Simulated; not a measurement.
# Ni2YbB2, PBE: a self-consistent calculation at fixed positions

Program: an electronic-structure code (development build), plane waves with its own PAW datasets. The cell is a known structure type with other elements put in, then strained and with its atoms displaced. It was generated, and needn't be a real material.

## Input

Lengths are in Å, energies in eV and positions fractional. Keys for the starting density, mixing and convergence are left out.

```yaml
crystal:
  lattice:
    - [0.117644, 3.675206, -0.040349]
    - [3.482029, 0.117644, 0.045424]
    - [1.747838, 1.942614, -4.474994]
  atoms:
    - { symbol: Ni, position: [0.818884, 0.240079, 0.453881] }
    - { symbol: Ni, position: [0.27902, 0.72171, 0.50335] }
    - { symbol: Yb, position: [0.962789, 0.042795, 0.973932] }
    - { symbol: B, position: [0.381614, 0.393994, 0.253899] }
    - { symbol: B, position: [0.560152, 0.615093, 0.804317] }
kpoints:
  mp_grid: { grid: [5, 6, 4], shift: [0.5, 0.0, 0.0] }
magnetization:
  spin_polarized: false
scf:
  occupations: { method: fermi_dirac }
  lower_state_search: "off"
hamiltonian:
  pseudopotentials: { kind: paw }
  xc: pbe
basis:
  ecutwfc: 420
```

## Result

- Free energy: -25787.1096 eV per cell, -5157.4219 eV per atom (its zero depends on the PAW datasets)
- Energy extrapolated to zero smearing: -25787.0253 eV per cell
- Valence electrons: 66
- k-points at the start of the run: 62
- Spin: not polarised

Electrons near each atom are the smooth valence density's integral over a sphere (radii in Å: Ni 1.38, Yb 1.40, B 1.15). The spheres may overlap, only waves up to 11 Å⁻¹ are summed, and the values aren't ionic charges.

| Atom | Electrons |
|---|---|
| Ni 1 | 18.13 |
| Ni 2 | 18.20 |
| Yb 3 | 22.31 |
| B 4 | 3.05 |
| B 5 | 2.71 |

Long-wave Fourier components of the smooth valence density, as its integral over the cell times exp(-iG·r), in electrons:

| h k l | d, Å | Re | Im |
|---|---|---|---|
| 0 0 1 | 4.476 | -10.6 | -1.06 |
| 1 0 1 | 3.422 | 15.0 | 6.72 |
| 1 0 0 | 3.368 | 17.8 | 2.48 |
| 0 1 0 | 3.268 | 12.6 | -4.73 |
| 0 1 1 | 3.212 | 12.1 | -1.99 |
| 1 1 1 | 2.611 | -8.27 | 3.20 |
| 1 -1 0 | 2.444 | -7.77 | 17.3 |
| 1 0 2 | 2.341 | 8.32 | 7.34 |
| 0 1 -1 | 2.293 | 17.9 | -5.64 |
| 1 0 -1 | 2.290 | 8.17 | 3.92 |
| 1 1 0 | 2.258 | 35.9 | -4.59 |
| 1 1 2 | 2.252 | 35.3 | 5.64 |
| 0 0 2 | 2.238 | 32.1 | 10.5 |
| 0 1 2 | 2.236 | 19.1 | 2.64 |

This state isn't known to be the ground state.
